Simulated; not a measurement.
# Y3Ag3Mg3, r2SCAN: a self-consistent calculation at fixed positions

Program: an electronic-structure code (development build), plane waves with its own PAW datasets. The cell is a slab in vacuum. It was generated, and needn't be a real material.

## Input

Lengths are in Å, energies in eV and positions fractional. Keys for the starting density, mixing and convergence are left out.

```yaml
crystal:
  lattice:
    - [8.610991, 0.0, 0.0]
    - [3.158143, -6.777652, 0.0]
    - [0.0, 0.0, 19.87730655]
  atoms:
    - { symbol: "Y", position: [0.562428, 0.517967, 0.50011567] }
    - { symbol: "Y", position: [0.23536, 0.285014, 0.57211991] }
    - { symbol: "Y", position: [0.632261, 0.985712, 0.48161283] }
    - { symbol: Ag, position: [0.367818, 0.322322, 0.42762333] }
    - { symbol: Ag, position: [0.862801, 0.553043, 0.54950438] }
    - { symbol: Ag, position: [0.204723, 0.892263, 0.57237667] }
    - { symbol: Mg, position: [0.923349, 0.143593, 0.5377007] }
    - { symbol: Mg, position: [0.112666, 0.705302, 0.50411692] }
    - { symbol: Mg, position: [0.291252, 0.989093, 0.45501755] }
kpoints:
  mp_grid: { grid: [3, 3, 1], shift: [0.0, 0.5, 0.0] }
magnetization:
  spin_polarized: false
scf:
  occupations: { method: fermi_dirac }
  lower_state_search: "off"
hamiltonian:
  pseudopotentials: { kind: paw }
  xc: r2scan
efield:
  axis: 3
  dipole_correction: true
  amplitude: 0.179
basis:
  ecutwfc: 500
```

## Result

- Free energy: -40163.2580 eV per cell, -4462.5842 eV per atom (its zero depends on the PAW datasets)
- Energy extrapolated to zero smearing: -40163.0844 eV per cell
- Valence electrons: 120
- k-points at the start of the run: 5
- Spin: not polarised

Electrons near each atom are the smooth valence density's integral over a sphere (radii in Å: Y 1.40, Ag 1.40, Mg 1.40). The spheres may overlap, only waves up to 11 Å⁻¹ are summed, and the values aren't ionic charges.

| Atom | Electrons |
|---|---|
| Y 1 | 8.69 |
| Y 2 | 8.74 |
| Y 3 | 8.74 |
| Ag 4 | 18.08 |
| Ag 5 | 18.07 |
| Ag 6 | 18.21 |
| Mg 7 | 8.97 |
| Mg 8 | 9.05 |
| Mg 9 | 8.94 |

Long-wave Fourier components of the smooth valence density, as the integral over the cell of the density times exp(-iG·r), in electrons:

| h k l | d, Å | Re | Im |
|---|---|---|---|
| 0 0 1 | 19.877 | -112 | 8.96 |
| 0 0 2 | 9.939 | 89.5 | -16.0 |
| 1 0 0 | 7.805 | 3.14 | -26.2 |
| 1 0 1 | 7.265 | -4.29 | 37.2 |
| 1 0 -1 | 7.265 | -2.18 | 7.69 |
| 0 1 0 | 6.778 | -0.29 | -3.80 |
| 1 1 0 | 6.709 | -4.42 | -4.08 |
| 0 0 3 | 6.626 | -59.1 | 19.7 |
| 0 1 1 | 6.415 | -7.53 | 3.72 |
| 0 1 -1 | 6.415 | 8.44 | 1.33 |
| 1 1 1 | 6.357 | 16.2 | 7.91 |
| 1 1 -1 | 6.357 | -8.74 | 0.00 |
| 1 0 2 | 6.138 | 6.05 | -39.2 |
| 1 0 -2 | 6.138 | 0.75 | 14.0 |

This state isn't known to be the ground state.
